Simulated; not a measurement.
# CuSmO2, PBE: a self-consistent calculation at fixed positions

Program: an electronic-structure code (development build), plane waves with its own PAW datasets. The cell matches entry 9008172 of the Crystallography Open Database, at 1.027 times its volume per atom.

## Input

Lengths are in Å, energies in eV and positions fractional. Keys for the starting density, mixing and convergence are left out.

```yaml
crystal:
  lattice:
    - [1.846351, 3.197971, 0.0]
    - [-1.846351, 3.197971, 0.0]
    - [0.0, -2.13198, 5.7442]
  atoms:
    - { symbol: Cu, position: [0.0, 0.0, 0.0] }
    - { symbol: Sm, position: [0.5, 0.5, 0.5] }
    - { symbol: O, position: [0.108, 0.108, 0.324] }
    - { symbol: O, position: [0.892, 0.892, 0.676] }
kpoints:
  mp_grid: { grid: [6, 6, 3], shift: [0.5, 0.5, 0.5] }
magnetization:
  spin_polarized: false
scf:
  occupations: { method: fermi_dirac }
  lower_state_search: "off"
hamiltonian:
  pseudopotentials: { kind: paw }
  xc: pbe
basis:
  ecutwfc: 420
```

## Result

- Free energy: -16004.0133 eV per cell, -4001.0033 eV per atom (its zero depends on the PAW datasets)
- Energy extrapolated to zero smearing: -16003.6584 eV per cell
- Valence electrons: 47
- k-points at the start of the run: 33
- Spin: not polarised

Electrons near each atom are the smooth valence density's integral over a sphere (radii in Å: Cu 1.40, Sm 1.40, O 0.95). The spheres may overlap, only waves up to 11 Å⁻¹ are summed, and the values aren't ionic charges.

| Atom | Electrons |
|---|---|
| Cu 1 | 18.82 |
| Sm 2 | 13.73 |
| O 3 | 5.68 |
| O 4 | 5.68 |

Long-wave Fourier components of the smooth valence density, as its integral over the cell times exp(-iG·r), in electrons:

| h k l | d, Å | Re | Im |
|---|---|---|---|
| 0 0 1 | 5.744 | -0.65 | 0.00 |
| 0 1 0 | 3.144 | 13.0 | 0.00 |
| 1 0 0 | 3.144 | 13.0 | 0.00 |
| 1 1 -1 | 3.144 | 13.0 | 0.00 |
| 0 1 -1 | 2.998 | 25.1 | 0.00 |
| 1 1 0 | 2.998 | 25.1 | 0.00 |
| 1 0 -1 | 2.998 | 25.1 | 0.00 |
| 0 0 2 | 2.872 | 17.4 | 0.00 |
| 0 1 1 | 2.568 | 13.5 | 0.00 |
| 1 1 -2 | 2.568 | 13.5 | 0.00 |
| 1 0 1 | 2.568 | 13.5 | 0.00 |
| 0 1 -2 | 2.344 | -0.95 | 0.00 |
| 1 1 1 | 2.344 | -0.95 | 0.00 |
| 1 0 -2 | 2.344 | -0.95 | 0.00 |

This state isn't known to be the ground state.
